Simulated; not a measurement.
# Rb4As4Si2, a composed functional: a self-consistent calculation at fixed positions

Program: an electronic-structure code (development build), plane waves with its own PAW datasets. The cell is a known structure type with other elements put in, at an estimated volume, with no exact symmetry. It was generated, and needn't be a real material.

## Input

Lengths are in Å, energies in eV and positions fractional. Keys for the starting density, mixing and convergence are left out.

```yaml
crystal:
  lattice:
    - [6.96738412, -0.01493637, -0.01978412]
    - [3.49936702, -7.27811652, -0.06502946]
    - [0.0172048, -0.04568759, -6.02244378]
  atoms:
    - { symbol: Rb, position: [0.386766, 0.188835, 0.750741] }
    - { symbol: Rb, position: [0.574085, 0.824361, 0.249773] }
    - { symbol: Rb, position: [0.792318, 0.414262, 0.749089] }
    - { symbol: Rb, position: [0.217436, 0.582288, 0.226463] }
    - { symbol: As, position: [0.281076, 0.79785, 0.752948] }
    - { symbol: As, position: [0.713693, 0.204522, 0.243863] }
    - { symbol: As, position: [0.080138, 0.211045, 0.239975] }
    - { symbol: As, position: [0.91413, 0.800785, 0.750002] }
    - { symbol: Si, position: [0.000483, 0.008425, 0.995119] }
    - { symbol: Si, position: [0.009294, 0.997774, 0.502358] }
kpoints:
  mp_grid: { grid: [3, 3, 3], shift: [0.5, 0.5, 0.0] }
magnetization:
  spin_polarized: false
scf:
  occupations: { method: gaussian, width: 0.0198 }
  lower_state_search: "off"
hamiltonian:
  pseudopotentials: { kind: paw }
  xc:
    exchange: { pbe: { weight: 1.0, kappa: 1.023, mu: 0.1615 } }
    correlation: lda
basis:
  ecutwfc: 420
```

## Result

- Free energy: -33851.6137 eV per cell, -3385.1614 eV per atom (its zero depends on the PAW datasets)
- Energy extrapolated to zero smearing: -33851.6126 eV per cell
- Valence electrons: 104
- k-points at the start of the run: 14
- Spin: not polarised

Electrons near each atom are the smooth valence density's integral over a sphere (radii in Å: Rb 1.40, As 1.40, Si 1.40). The spheres may overlap, only waves up to 11 Å⁻¹ are summed, and the values aren't ionic charges.

| Atom | Electrons |
|---|---|
| Rb 1 | 7.47 |
| Rb 2 | 7.47 |
| Rb 3 | 7.51 |
| Rb 4 | 7.50 |
| As 5 | 14.21 |
| As 6 | 14.13 |
| As 7 | 14.15 |
| As 8 | 14.15 |
| Si 9 | 3.40 |
| Si 10 | 3.38 |

Long-wave Fourier components of the smooth valence density, as its integral over the cell times exp(-iG·r), in electrons:

| h k l | d, Å | Re | Im |
|---|---|---|---|
| 0 1 0 | 7.270 | 15.4 | -0.89 |
| 1 1 0 | 6.293 | 15.4 | -1.04 |
| 1 0 0 | 6.273 | 15.5 | -1.42 |
| 0 0 1 | 6.022 | 2.68 | 0.24 |
| 0 1 1 | 4.672 | -31.0 | 0.00 |
| 0 1 -1 | 4.603 | 30.1 | -1.44 |
| 1 1 1 | 4.377 | -6.09 | 0.18 |
| 1 0 -1 | 4.347 | -5.98 | -2.40 |
| 1 0 1 | 4.341 | 7.32 | 0.56 |
| 1 1 -1 | 4.326 | 7.36 | 0.28 |
| 1 2 0 | 3.987 | -9.53 | 1.21 |
| 1 -1 0 | 3.971 | -8.65 | 0.92 |
| 0 2 0 | 3.635 | -36.2 | 2.23 |
| 2 1 0 | 3.484 | -7.73 | 0.91 |

This state isn't known to be the ground state.
